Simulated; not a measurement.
# Rb4Ga2S6, PBE: a self-consistent calculation at fixed positions

Program: an electronic-structure code (development build), plane waves with its own PAW datasets. The cell is a slab in vacuum. It was generated, and needn't be a real material.

## Input

Lengths are in Å, energies in eV and positions fractional. Keys for the starting density, mixing and convergence are left out.

```yaml
crystal:
  lattice:
    - [7.530564, 0.0, 0.0]
    - [-3.30981, -12.473913, 0.0]
    - [0.0, 0.0, 18.78409437]
  atoms:
    - { symbol: Rb, position: [0.678411, 0.544361, 0.55353611] }
    - { symbol: Rb, position: [0.620853, 0.898274, 0.5661227] }
    - { symbol: Rb, position: [0.162152, 0.597399, 0.42878933] }
    - { symbol: Rb, position: [0.829504, 0.211916, 0.47297058] }
    - { symbol: Ga, position: [0.172269, 0.023437, 0.4850839] }
    - { symbol: Ga, position: [0.944105, 0.846587, 0.40916632] }
    - { symbol: S, position: [0.248893, 0.633513, 0.5974285] }
    - { symbol: S, position: [0.168985, 0.83169, 0.48259808] }
    - { symbol: S, position: [0.4238, 0.088575, 0.4659761] }
    - { symbol: S, position: [0.600494, 0.761157, 0.4025715] }
    - { symbol: S, position: [0.033148, 0.0563, 0.57418321] }
    - { symbol: S, position: [0.297095, 0.379819, 0.50289537] }
kpoints:
  mp_grid: { grid: [3, 2, 1], shift: [0.5, 0.0, 0.0] }
magnetization:
  spin_polarized: false
scf:
  occupations: { method: fermi_dirac }
hamiltonian:
  pseudopotentials: { kind: paw }
  xc: pbe
basis:
  ecutwfc: 420
efield:
  axis: 3
  dipole_correction: true
```

## Result

- Free energy: -26049.5460 eV per cell, -2170.7955 eV per atom (its zero depends on the PAW datasets)
- Energy extrapolated to zero smearing: -26049.3585 eV per cell
- Valence electrons: 98
- k-points at the start of the run: 4
- Spin: not polarised

Electrons near each atom are the smooth valence density's integral over a sphere (radii in Å: Rb 1.40, Ga 1.40, S 1.32). The spheres may overlap, only waves up to 11 Å⁻¹ are summed, and the values aren't ionic charges.

| Atom | Electrons |
|---|---|
| Rb 1 | 7.43 |
| Rb 2 | 7.44 |
| Rb 3 | 7.45 |
| Rb 4 | 7.44 |
| Ga 5 | 12.82 |
| Ga 6 | 11.82 |
| S 7 | 4.93 |
| S 8 | 5.23 |
| S 9 | 5.57 |
| S 10 | 5.04 |
| S 11 | 5.34 |
| S 12 | 4.95 |

Long-wave Fourier components of the smooth valence density, as its integral over the cell times exp(-iG·r), in electrons:

| h k l | d, Å | Re | Im |
|---|---|---|---|
| 0 0 1 | 18.784 | -88.8 | -6.03 |
| 0 1 0 | 12.474 | 19.0 | 18.6 |
| 0 1 1 | 10.391 | -13.0 | -18.1 |
| 0 1 -1 | 10.391 | -23.2 | -10.3 |
| 0 0 2 | 9.392 | 65.1 | 10.2 |
| 0 1 2 | 7.503 | 7.66 | 9.71 |
| 0 1 -2 | 7.503 | 23.2 | -3.47 |
| 1 0 0 | 7.279 | 12.5 | -10.4 |
| 1 -1 0 | 7.133 | 11.7 | -4.00 |
| 1 0 1 | 6.787 | -11.2 | 4.34 |
| 1 0 -1 | 6.787 | -11.2 | 16.5 |
| 1 -1 1 | 6.669 | -15.1 | 3.48 |
| 1 -1 -1 | 6.669 | -5.44 | 6.66 |
| 0 0 3 | 6.261 | -35.9 | -11.7 |

This state isn't known to be the ground state.
